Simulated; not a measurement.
# LiMg2GaSi, HSE06: a self-consistent calculation at fixed positions

Program: an electronic-structure code (development build), plane waves with its own PAW datasets. The cell is a crystal's, with a point defect. It was generated, and needn't be a real material.

## Input

Lengths are in Å, energies in eV and positions fractional. Keys for the starting density, mixing and convergence are left out.

```yaml
crystal:
  lattice:
    - [0.015531, 3.482332, 3.493228]
    - [3.501541, 0.002403, 3.506356]
    - [3.527826, 3.521745, -0.023882]
  atoms:
    - { symbol: Li, position: [0.500375, 0.506959, 0.494388] }
    - { symbol: Mg, position: [0.253496, 0.253368, 0.245176] }
    - { symbol: Mg, position: [0.750063, 0.744523, 0.764474] }
    - { symbol: Ga, position: [0.001758, 0.998933, 0.001733] }
    - { symbol: Si, position: [0.243944, 0.657901, 0.862823] }
kpoints:
  mp_grid: { grid: [3, 3, 3], shift: [0, 0, 0] }
magnetization:
  spin_polarized: false
scf:
  occupations: { method: fermi_dirac }
hamiltonian:
  pseudopotentials: { kind: paw }
  xc: hse06
basis:
  ecutwfc: 420
```

## Result

The hybrid ran on the mesh above. Its free energy and density were then corrected to a 5×5×5 mesh, by adding the change that a PBE run showed between the two meshes.

- Free energy: -8465.0278 eV per cell, -1693.0056 eV per atom (its zero depends on the PAW datasets)
- Valence electrons: 40
- k-points at the start of the run: 14
- Spin: not polarised

Electrons near each atom are the smooth valence density's integral over a sphere (radii in Å: Li 1.40, Mg 1.40, Ga 1.40, Si 1.40). The spheres may overlap, only waves up to 11 Å⁻¹ are summed, and the values aren't ionic charges.

| Atom | Electrons |
|---|---|
| Li 1 | 3.14 |
| Mg 2 | 9.30 |
| Mg 3 | 8.99 |
| Ga 4 | 12.57 |
| Si 5 | 4.87 |

Long-wave Fourier components of the smooth valence density, as its integral over the cell times exp(-iG·r), in electrons:

| h k l | d, Å | Re | Im |
|---|---|---|---|
| 0 0 1 | 4.083 | 10.7 | 1.44 |
| 1 1 1 | 4.047 | 8.13 | 2.02 |
| 0 1 0 | 4.043 | 6.59 | 1.93 |
| 1 0 0 | 4.023 | 8.17 | -2.24 |
| 1 1 0 | 3.512 | -1.79 | 0.98 |
| 0 1 1 | 3.507 | -4.97 | 0.37 |
| 1 0 1 | 3.501 | -1.84 | -0.63 |
| 1 1 2 | 2.492 | 22.2 | -0.53 |
| 0 1 -1 | 2.492 | 22.8 | 1.07 |
| 1 0 -1 | 2.485 | 22.2 | -0.28 |
| 1 2 1 | 2.478 | 22.1 | -0.76 |
| 2 1 1 | 2.466 | 23.1 | -0.85 |
| 1 -1 0 | 2.463 | 22.0 | -0.05 |
| 1 1 -1 | 2.127 | 4.66 | 0.22 |

This state isn't known to be the ground state.
